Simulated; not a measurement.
# O8Ta2In2, r2SCAN: a self-consistent calculation at fixed positions

Program: an electronic-structure code (development build), plane waves with its own PAW datasets. The cell is disordered. It was generated, and needn't be a real material.

## Input

Lengths are in Å, energies in eV and positions fractional. Keys for the starting density, mixing and convergence are left out.

```yaml
crystal:
  lattice:
    - [5.131556, 0.986263, -0.375409]
    - [-0.632569, 5.296583, -0.542394]
    - [-1.383249, 0.689101, 5.213862]
  atoms:
    - { symbol: O, position: [0.473581, 0.583986, 0.011264] }
    - { symbol: O, position: [0.599038, 0.557265, 0.627182] }
    - { symbol: O, position: [0.801257, 0.51666, 0.417871] }
    - { symbol: O, position: [0.629848, 0.305994, 0.204729] }
    - { symbol: O, position: [0.744831, 0.109904, 0.493751] }
    - { symbol: O, position: [0.30752, 0.083148, 0.090271] }
    - { symbol: O, position: [0.263763, 0.763353, 0.153193] }
    - { symbol: O, position: [0.423306, 0.287557, 0.88648] }
    - { symbol: Ta, position: [0.158349, 0.781213, 0.602831] }
    - { symbol: Ta, position: [0.734319, 0.913367, 0.909335] }
    - { symbol: In, position: [0.306383, 0.277054, 0.452821] }
    - { symbol: In, position: [0.963373, 0.393433, 0.959321] }
kpoints:
  mp_grid: { grid: [4, 4, 4], shift: [0.5, 0.5, 0.5] }
magnetization:
  spin_polarized: false
scf:
  occupations: { method: methfessel_paxton, width: 0.0179 }
  lower_state_search: "off"
hamiltonian:
  pseudopotentials: { kind: paw }
  xc: r2scan
basis:
  ecutwfc: 500
```

## Result

- Free energy: -35630.8333 eV per cell, -2969.2361 eV per atom (its zero depends on the PAW datasets)
- Energy extrapolated to zero smearing: -35630.8333 eV per cell
- Valence electrons: 100
- k-points at the start of the run: 32
- Spin: not polarised

Electrons near each atom are the smooth valence density's integral over a sphere (radii in Å: O 0.95, Ta 1.40, In 1.40). The spheres may overlap, only waves up to 11 Å⁻¹ are summed, and the values aren't ionic charges.

| Atom | Electrons |
|---|---|
| O 1 | 5.51 |
| O 2 | 5.54 |
| O 3 | 5.42 |
| O 4 | 5.47 |
| O 5 | 5.50 |
| O 6 | 5.50 |
| O 7 | 5.42 |
| O 8 | 5.57 |
| Ta 9 | 10.70 |
| Ta 10 | 10.73 |
| In 11 | 11.54 |
| In 12 | 11.51 |

Long-wave Fourier components of the smooth valence density, as the integral over the cell of the density times exp(-iG·r), in electrons:

| h k l | d, Å | Re | Im |
|---|---|---|---|
| 0 1 0 | 5.326 | -8.38 | -7.73 |
| 0 0 1 | 5.179 | 5.08 | 2.67 |
| 1 0 0 | 4.983 | -7.98 | -2.03 |
| 1 0 -1 | 4.291 | 2.97 | -0.03 |
| 0 1 1 | 3.882 | -6.77 | 1.00 |
| 1 1 0 | 3.834 | 1.79 | 3.13 |
| 0 1 -1 | 3.565 | 8.32 | -0.66 |
| 1 -1 0 | 3.471 | -0.49 | -7.98 |
| 1 1 -1 | 3.366 | -1.10 | -3.68 |
| 1 -1 -1 | 3.317 | 2.69 | 5.39 |
| 1 0 1 | 3.150 | -5.81 | 4.52 |
| 1 1 1 | 2.858 | -8.86 | -6.38 |
| 0 2 0 | 2.663 | -6.29 | 6.33 |
| 1 0 -2 | 2.645 | 14.3 | -3.42 |

This state isn't known to be the ground state.
